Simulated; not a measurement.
# S8CuFeCr4, r2SCAN: a self-consistent calculation at fixed positions

Program: an electronic-structure code (development build), plane waves with its own PAW datasets. The cell is strained, with displaced atoms. It was generated, and needn't be a real material.

## Input

Lengths are in Å, energies in eV and positions fractional. Keys for the starting density, mixing and convergence are left out.

```yaml
crystal:
  lattice:
    - [0.081329, 5.030008, 5.059607]
    - [5.112595, 0.062231, 5.078704]
    - [5.085808, 5.022318, 0.089018]
  atoms:
    - { symbol: S, position: [0.592219, 0.610134, 0.655392] }
    - { symbol: S, position: [0.158526, 0.605131, 0.628697] }
    - { symbol: S, position: [0.617485, 0.583873, 0.162012] }
    - { symbol: S, position: [0.663467, 0.140272, 0.58931] }
    - { symbol: S, position: [0.13119, 0.136913, 0.121245] }
    - { symbol: S, position: [0.612582, 0.117009, 0.159564] }
    - { symbol: S, position: [0.142072, 0.157697, 0.563817] }
    - { symbol: S, position: [0.138848, 0.60041, 0.099897] }
    - { symbol: Cu, position: [0.758563, 0.758614, 0.755828] }
    - { symbol: Fe, position: [0.98612, 0.00542, 0.978831] }
    - { symbol: Cr, position: [0.348958, 0.386525, 0.403982] }
    - { symbol: Cr, position: [0.907325, 0.387192, 0.36631] }
    - { symbol: Cr, position: [0.385377, 0.376318, 0.887981] }
    - { symbol: Cr, position: [0.391492, 0.86756, 0.38379] }
kpoints:
  mp_grid: { grid: [3, 3, 3], shift: [0.5, 0.5, 0.5] }
magnetization:
  spin_polarized: false
scf:
  occupations: { method: fermi_dirac, width: 0.018 }
  lower_state_search: "off"
hamiltonian:
  pseudopotentials: { kind: paw }
  xc: r2scan
basis:
  ecutwfc: 500
```

## Result

- Free energy: -31896.1761 eV per cell, -2278.2983 eV per atom (its zero depends on the PAW datasets)
- Energy extrapolated to zero smearing: -31896.1678 eV per cell
- Valence electrons: 139
- k-points at the start of the run: 14
- Spin: not polarised

Electrons near each atom are the smooth valence density's integral over a sphere (radii in Å: S 1.32, Cu 1.40, Fe 1.40, Cr 1.40). The spheres may overlap, only waves up to 11 Å⁻¹ are summed, and the values aren't ionic charges.

| Atom | Electrons |
|---|---|
| S 1 | 5.44 |
| S 2 | 5.45 |
| S 3 | 5.35 |
| S 4 | 5.33 |
| S 5 | 5.27 |
| S 6 | 5.44 |
| S 7 | 5.62 |
| S 8 | 5.53 |
| Cu 9 | 18.62 |
| Fe 10 | 15.54 |
| Cr 11 | 13.46 |
| Cr 12 | 13.52 |
| Cr 13 | 13.52 |
| Cr 14 | 13.24 |

Long-wave Fourier components of the smooth valence density, as the integral over the cell of the density times exp(-iG·r), in electrons:

| h k l | d, Å | Re | Im |
|---|---|---|---|
| 1 1 1 | 5.893 | -4.01 | 7.65 |
| 0 1 0 | 5.796 | -6.92 | -1.92 |
| 1 0 0 | 5.768 | -2.17 | -2.18 |
| 0 0 1 | 5.756 | -5.24 | 0.63 |
| 0 1 1 | 5.057 | -4.85 | 2.39 |
| 1 1 0 | 5.023 | -5.42 | 3.31 |
| 1 0 1 | 4.995 | -3.29 | 4.24 |
| 1 2 1 | 3.603 | 27.4 | -3.72 |
| 1 1 2 | 3.573 | 27.4 | 2.55 |
| 2 1 1 | 3.567 | 27.7 | -0.56 |
| 1 -1 0 | 3.535 | 27.8 | 8.64 |
| 1 0 -1 | 3.527 | 27.5 | 3.77 |
| 0 1 -1 | 3.518 | 28.3 | -0.99 |
| 1 2 2 | 3.075 | 29.4 | 25.6 |

This state isn't known to be the ground state. Spin polarisation was switched off, and a magnetic state may lie much lower.
